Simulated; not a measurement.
# MgBr2, r2SCAN: a self-consistent calculation at fixed positions

Program: an electronic-structure code (development build), plane waves with its own PAW datasets. The cell is a slab in vacuum. It was generated, and needn't be a real material.

## Input

Lengths are in Å, energies in eV and positions fractional. Keys for the starting density, mixing and convergence are left out.

```yaml
crystal:
  lattice:
    - [3.850255, 0.0, 0.0]
    - [-1.977071, -3.379095, 0.0]
    - [0.0, 0.0, 20.46822584]
  atoms:
    - { symbol: Mg, position: [0.014919, 0.067897, 0.49864257] }
    - { symbol: Br, position: [0.700883, 0.380475, 0.58472219] }
    - { symbol: Br, position: [0.391754, 0.736425, 0.41527781] }
kpoints:
  mp_grid: { grid: [5, 5, 1], shift: [0.5, 0.5, 0.0] }
magnetization:
  spin_polarized: false
scf:
  occupations: { method: fermi_dirac }
  lower_state_search: "off"
hamiltonian:
  pseudopotentials: { kind: paw }
  xc: r2scan
efield:
  axis: 3
  dipole_correction: true
basis:
  ecutwfc: 500
```

## Result

- Free energy: -7516.8929 eV per cell, -2505.6310 eV per atom (its zero depends on the PAW datasets)
- Energy extrapolated to zero smearing: -7516.8929 eV per cell
- Valence electrons: 24
- k-points at the start of the run: 13
- Spin: not polarised

Electrons near each atom are the smooth valence density's integral over a sphere (radii in Å: Mg 1.40, Br 1.40). The spheres may overlap, only waves up to 11 Å⁻¹ are summed, and the values aren't ionic charges.

| Atom | Electrons |
|---|---|
| Mg 1 | 8.66 |
| Br 2 | 6.08 |
| Br 3 | 6.10 |

Long-wave Fourier components of the smooth valence density, as its integral over the cell times exp(-iG·r), in electrons:

| h k l | d, Å | Re | Im |
|---|---|---|---|
| 0 0 1 | 20.468 | -21.7 | -0.08 |
| 0 0 2 | 10.234 | 15.7 | 0.15 |
| 0 0 3 | 6.823 | -8.61 | -0.22 |
| 0 0 4 | 5.117 | 2.88 | 0.28 |
| 0 0 5 | 4.094 | -0.07 | -0.33 |
| 0 0 6 | 3.411 | 0.23 | 0.37 |
| 0 1 0 | 3.379 | 3.83 | -1.94 |
| 1 -1 0 | 3.368 | 3.47 | 2.15 |
| 0 1 1 | 3.334 | -1.35 | 0.92 |
| 0 1 -1 | 3.334 | -7.10 | 3.26 |
| 1 0 0 | 3.323 | 3.55 | 0.44 |
| 1 -1 1 | 3.323 | -0.97 | -2.02 |
| 1 -1 -1 | 3.323 | -6.96 | -2.34 |
| 1 0 1 | 3.280 | -6.75 | 0.47 |

This state isn't known to be the ground state.
